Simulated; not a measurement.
# Ag4Se8Cu4, r2SCAN: a self-consistent calculation at fixed positions

Program: an electronic-structure code (development build), plane waves with its own PAW datasets. The cell is a known structure type with other elements put in, then strained and with its atoms displaced. It was generated, and needn't be a real material.

## Input

Lengths are in Å, energies in eV and positions fractional. Keys for the starting density, mixing and convergence are left out.

```yaml
crystal:
  lattice:
    - [6.52531, 0.013435, -0.016348]
    - [0.014786, 7.115572, 0.01652]
    - [-1.031431, 0.013456, 6.730603]
  atoms:
    - { symbol: Ag, position: [0.827088, 0.035596, 0.207215] }
    - { symbol: Ag, position: [0.174696, 0.570052, 0.307894] }
    - { symbol: Ag, position: [0.195864, 0.964737, 0.803176] }
    - { symbol: Ag, position: [0.794757, 0.482281, 0.711691] }
    - { symbol: Se, position: [0.433902, 0.595222, 0.707238] }
    - { symbol: Se, position: [0.550939, 0.107559, 0.726493] }
    - { symbol: Se, position: [0.601943, 0.38619, 0.254415] }
    - { symbol: Se, position: [0.409838, 0.844281, 0.225823] }
    - { symbol: Cu, position: [0.427951, 0.166145, 0.462268] }
    - { symbol: Cu, position: [0.583787, 0.639724, 0.062616] }
    - { symbol: Cu, position: [0.585185, 0.863784, 0.564945] }
    - { symbol: Cu, position: [0.434664, 0.357058, 0.947033] }
    - { symbol: Se, position: [0.055765, 0.19293, 0.485564] }
    - { symbol: Se, position: [0.909669, 0.7218, 0.984866] }
    - { symbol: Se, position: [0.892194, 0.77559, 0.495355] }
    - { symbol: Se, position: [0.084928, 0.264471, 0.033435] }
kpoints:
  mp_grid: { grid: [3, 3, 3], shift: [0.5, 0.5, 0.5] }
magnetization:
  spin_polarized: false
scf:
  occupations: { method: gaussian, width: 0.0116 }
  lower_state_search: "off"
hamiltonian:
  pseudopotentials: { kind: paw }
  xc: r2scan
basis:
  ecutwfc: 500
```

## Result

- Free energy: -100761.7330 eV per cell, -6297.6083 eV per atom (its zero depends on the PAW datasets)
- Energy extrapolated to zero smearing: -100761.7325 eV per cell
- Valence electrons: 280
- k-points at the start of the run: 14
- Spin: not polarised

Electrons near each atom are the smooth valence density's integral over a sphere (radii in Å: Ag 1.40, Se 1.40, Cu 1.40). The spheres may overlap, only waves up to 11 Å⁻¹ are summed, and the values aren't ionic charges.

| Atom | Electrons |
|---|---|
| Ag 1 | 18.01 |
| Ag 2 | 17.93 |
| Ag 3 | 17.94 |
| Ag 4 | 18.07 |
| Se 5 | 15.17 |
| Se 6 | 15.94 |
| Se 7 | 15.24 |
| Se 8 | 15.10 |
| Cu 9 | 19.27 |
| Cu 10 | 19.06 |
| Cu 11 | 19.21 |
| Cu 12 | 18.83 |
| Se 13 | 14.91 |
| Se 14 | 14.99 |
| Se 15 | 15.04 |
| Se 16 | 14.89 |

Long-wave Fourier components of the smooth valence density, as its integral over the cell times exp(-iG·r), in electrons:

| h k l | d, Å | Re | Im |
|---|---|---|---|
| 0 1 0 | 7.115 | -0.95 | 5.54 |
| 0 0 1 | 6.728 | -4.88 | -1.77 |
| 1 0 0 | 6.447 | -37.8 | 7.45 |
| 1 0 -1 | 5.061 | 3.83 | 8.81 |
| 0 1 1 | 4.900 | -27.3 | 3.60 |
| 0 1 -1 | 4.877 | -28.5 | -2.18 |
| 1 1 0 | 4.789 | -11.7 | -3.84 |
| 1 -1 0 | 4.766 | 28.5 | -7.82 |
| 1 0 1 | 4.334 | 2.93 | -14.0 |
| 1 1 -1 | 4.124 | 6.94 | 3.60 |
| 1 -1 -1 | 4.123 | -6.04 | -7.93 |
| 1 1 1 | 3.712 | 45.8 | -21.1 |
| 1 -1 1 | 3.691 | 61.8 | -1.33 |
| 0 2 0 | 3.558 | -7.36 | -12.0 |

This state isn't known to be the ground state.
